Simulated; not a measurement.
# In2Te4Rb2, LDA: a self-consistent calculation at fixed positions

Program: an electronic-structure code (development build), plane waves with its own PAW datasets. The cell is a known structure type with other elements put in, at an estimated volume. It was generated, and needn't be a real material.

## Input

Lengths are in Å, energies in eV and positions fractional. Keys for the starting density, mixing and convergence are left out.

```yaml
crystal:
  lattice:
    - [-4.336634, 4.336634, 3.76147]
    - [4.336634, -4.336634, 3.76147]
    - [4.336634, 4.336634, -3.76147]
  atoms:
    - { symbol: In, position: [0.75, 0.25, 0.5] }
    - { symbol: In, position: [0.25, 0.75, 0.5] }
    - { symbol: Te, position: [0.677, 0.177, 0.854] }
    - { symbol: Te, position: [0.177, 0.323, 0.5] }
    - { symbol: Te, position: [0.323, 0.823, 0.146] }
    - { symbol: Te, position: [0.823, 0.677, 0.5] }
    - { symbol: Rb, position: [0.25, 0.25, 0.0] }
    - { symbol: Rb, position: [0.75, 0.75, 0.0] }
kpoints:
  mp_grid: { grid: [3, 3, 3], shift: [0.0, 0.0, 0.0] }
magnetization:
  spin_polarized: false
scf:
  occupations: { method: fermi_dirac }
  lower_state_search: "off"
hamiltonian:
  pseudopotentials: { kind: paw }
  xc: lda
basis:
  ecutwfc: 420
```

## Result

- Free energy: -44570.0885 eV per cell, -5571.2611 eV per atom (its zero depends on the PAW datasets)
- Energy extrapolated to zero smearing: -44570.0876 eV per cell
- Valence electrons: 108
- k-points at the start of the run: 6
- Spin: not polarised

Electrons near each atom are the smooth valence density's integral over a sphere (radii in Å: In 1.40, Te 1.40, Rb 1.40). The spheres may overlap, only waves up to 11 Å⁻¹ are summed, and the values aren't ionic charges.

| Atom | Electrons |
|---|---|
| In 1 | 11.40 |
| In 2 | 11.40 |
| Te 3 | 14.12 |
| Te 4 | 14.12 |
| Te 5 | 14.12 |
| Te 6 | 14.12 |
| Rb 7 | 7.45 |
| Rb 8 | 7.45 |

Long-wave Fourier components of the smooth valence density, as its integral over the cell times exp(-iG·r), in electrons:

| h k l | d, Å | Re | Im |
|---|---|---|---|
| 0 0 1 | 6.133 | -18.7 | 0.00 |
| 1 -1 0 | 6.133 | -18.7 | 0.00 |
| 1 -1 -1 | 4.337 | 1.70 | 0.00 |
| 1 -1 1 | 4.337 | 1.70 | 0.00 |
| 1 1 -1 | 3.761 | 16.6 | 0.00 |
| 2 -1 -1 | 3.447 | -30.0 | 0.00 |
| 0 1 1 | 3.447 | 30.0 | 0.00 |
| 0 1 -2 | 3.447 | -30.0 | 0.00 |
| 1 0 -2 | 3.447 | 30.0 | 0.00 |
| 1 -2 0 | 3.447 | -30.0 | 0.00 |
| 1 -2 1 | 3.447 | 30.0 | 0.00 |
| 2 -1 0 | 3.447 | 30.0 | 0.00 |
| 1 0 1 | 3.447 | -30.0 | 0.00 |
| 1 1 -2 | 3.206 | -0.92 | 0.00 |

This state isn't known to be the ground state.
